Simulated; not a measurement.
# PrP2Ag2, r2SCAN: a self-consistent calculation at fixed positions

Program: an electronic-structure code (development build), plane waves with its own PAW datasets. The cell is a known structure type with other elements put in, then strained and with its atoms displaced. It was generated, and needn't be a real material.

## Input

Lengths are in Å, energies in eV and positions fractional. Keys for the starting density, mixing and convergence are left out.

```yaml
crystal:
  lattice:
    - [2.255308, 3.662754, -0.009132]
    - [-2.041019, 3.539034, -0.022568]
    - [0.022812, -0.031074, 7.527738]
  atoms:
    - { symbol: Pr, position: [0.981915, 0.002773, 0.00419] }
    - { symbol: P, position: [0.373805, 0.358448, 0.278585] }
    - { symbol: P, position: [0.704704, 0.603529, 0.699233] }
    - { symbol: Ag, position: [0.398142, 0.27865, 0.599226] }
    - { symbol: Ag, position: [0.696819, 0.616813, 0.372564] }
kpoints:
  mp_grid: { grid: [5, 5, 3], shift: [0.5, 0.5, 0.5] }
magnetization:
  spin_polarized: false
scf:
  occupations: { method: gaussian, width: 0.0143 }
  lower_state_search: standard
hamiltonian:
  pseudopotentials: { kind: paw }
  xc: r2scan
basis:
  ecutwfc: 500
```

## Result

- Free energy: -23674.7581 eV per cell, -4734.9516 eV per atom (its zero depends on the PAW datasets)
- Energy extrapolated to zero smearing: -23674.7559 eV per cell
- Valence electrons: 61
- k-points at the start of the run: 38
- Spin: not polarised

Electrons near each atom are the smooth valence density's integral over a sphere (radii in Å: Pr 1.40, P 1.39, Ag 1.40). The spheres may overlap, only waves up to 11 Å⁻¹ are summed, and the values aren't ionic charges.

| Atom | Electrons |
|---|---|
| Pr 1 | 10.25 |
| P 2 | 4.73 |
| P 3 | 4.55 |
| Ag 4 | 18.24 |
| Ag 5 | 18.31 |

Long-wave Fourier components of the smooth valence density, as its integral over the cell times exp(-iG·r), in electrons:

| h k l | d, Å | Re | Im |
|---|---|---|---|
| 0 0 1 | 7.527 | -17.8 | -2.80 |
| 1 0 0 | 3.784 | -11.8 | 6.55 |
| 0 0 2 | 3.764 | 6.64 | -0.34 |
| 1 1 0 | 3.596 | -6.01 | 0.49 |
| 0 1 0 | 3.593 | -9.64 | -5.02 |
| 1 0 1 | 3.382 | 29.2 | -4.34 |
| 1 0 -1 | 3.379 | 8.47 | 0.39 |
| 1 1 -1 | 3.256 | 26.6 | 0.11 |
| 0 1 -1 | 3.255 | 4.44 | -1.06 |
| 1 1 1 | 3.234 | 2.89 | -0.69 |
| 0 1 1 | 3.231 | 26.8 | 9.42 |
| 1 0 2 | 2.670 | -13.3 | 2.51 |
| 1 0 -2 | 2.667 | 19.3 | -6.79 |
| 0 1 -2 | 2.612 | 23.0 | 2.87 |

This state isn't known to be the ground state.
